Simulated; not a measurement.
# CrF6Zn, PBE with spin-orbit coupling: a self-consistent calculation at fixed positions

Program: an electronic-structure code (development build), plane waves with its own PAW datasets. The cell is a known structure type with other elements put in, at an estimated volume. It was generated, and needn't be a real material.

## Input

Lengths are in Å, energies in eV and positions fractional. Keys for the starting density, mixing and convergence are left out.

```yaml
crystal:
  lattice:
    - [5.082096, 0.0, 0.0]
    - [-2.541048, 4.401229, 0.0]
    - [0.0, -2.934149, 4.373338]
  atoms:
    - { symbol: Cr, position: [0.0, 0.0, 0.0], spin: 3, spin_axis: [-0.89104, 0.43374, -0.13386] }
    - { symbol: F, position: [0.245, 0.9, 0.76] }
    - { symbol: F, position: [0.86, 0.105, 0.76] }
    - { symbol: F, position: [0.655, 0.515, 0.76] }
    - { symbol: F, position: [0.755, 0.1, 0.24] }
    - { symbol: F, position: [0.14, 0.895, 0.24] }
    - { symbol: F, position: [0.345, 0.485, 0.24] }
    - { symbol: Zn, position: [0.5, 0.0, 0.5] }
kpoints:
  mp_grid: { grid: [4, 5, 4], shift: [0.0, 0.5, 0.5] }
magnetization:
  noncollinear: true
  spin_orbit: true
scf:
  occupations: { method: fermi_dirac }
hamiltonian:
  pseudopotentials: { kind: paw_fr }
  xc: pbe
basis:
  ecutwfc: 420
```

## Result

- Free energy: -11549.5672 eV per cell, -1443.6959 eV per atom (its zero depends on the PAW datasets)
- Energy extrapolated to zero smearing: -11549.4798 eV per cell
- Valence electrons: 68
- k-points at the start of the run: 40
- Spin: spinor wavefunctions
- Total spin moment of the cell: about (-1.8, 0.9, -0.3) μB

Electrons near each atom are the smooth valence density's integral over a sphere (radii in Å: Cr 1.40, F 0.96, Zn 1.40). The spheres may overlap, only waves up to 11 Å⁻¹ are summed, and the values aren't ionic charges. The spin moments are the program's own, under a smooth weight round each atom that overlaps its neighbours', so an atom can show some of a neighbour's spin and they needn't add up to the total.

| Atom | Electrons | Spin moment (x, y, z), μB |
|---|---|---|
| Cr 1 | 14.88 | -1.60, 0.78, -0.24 |
| F 2 | 6.73 | -0.12, 0.06, -0.02 |
| F 3 | 6.73 | -0.12, 0.06, -0.02 |
| F 4 | 6.73 | -0.12, 0.06, -0.02 |
| F 5 | 6.73 | -0.12, 0.06, -0.02 |
| F 6 | 6.73 | -0.12, 0.06, -0.02 |
| F 7 | 6.73 | -0.12, 0.06, -0.02 |
| Zn 8 | 11.98 | 0.01, 0.00, 0.00 |

Long-wave Fourier components of the smooth valence density, as its integral over the cell times exp(-iG·r), in electrons:

| h k l | d, Å | Re | Im |
|---|---|---|---|
| 0 0 1 | 4.373 | 3.62 | 0.00 |
| 0 1 -1 | 4.173 | 2.52 | 0.00 |
| 1 0 0 | 4.173 | 2.52 | 0.00 |
| 1 -1 0 | 4.173 | 2.52 | 0.00 |
| 0 1 0 | 3.655 | 26.4 | 0.00 |
| 1 0 -1 | 3.655 | 26.4 | 0.00 |
| 1 -1 1 | 3.655 | 26.4 | 0.00 |
| 1 0 1 | 2.630 | 10.1 | 0.00 |
| 1 -1 -1 | 2.630 | 10.1 | 0.00 |
| 0 1 -2 | 2.630 | 10.1 | 0.00 |
| 1 1 -1 | 2.541 | 2.83 | 0.00 |
| 1 -2 1 | 2.541 | 2.83 | 0.00 |
| 2 -1 0 | 2.541 | 2.83 | 0.00 |
| 1 1 0 | 2.197 | 18.3 | 0.00 |

This state isn't known to be the ground state.
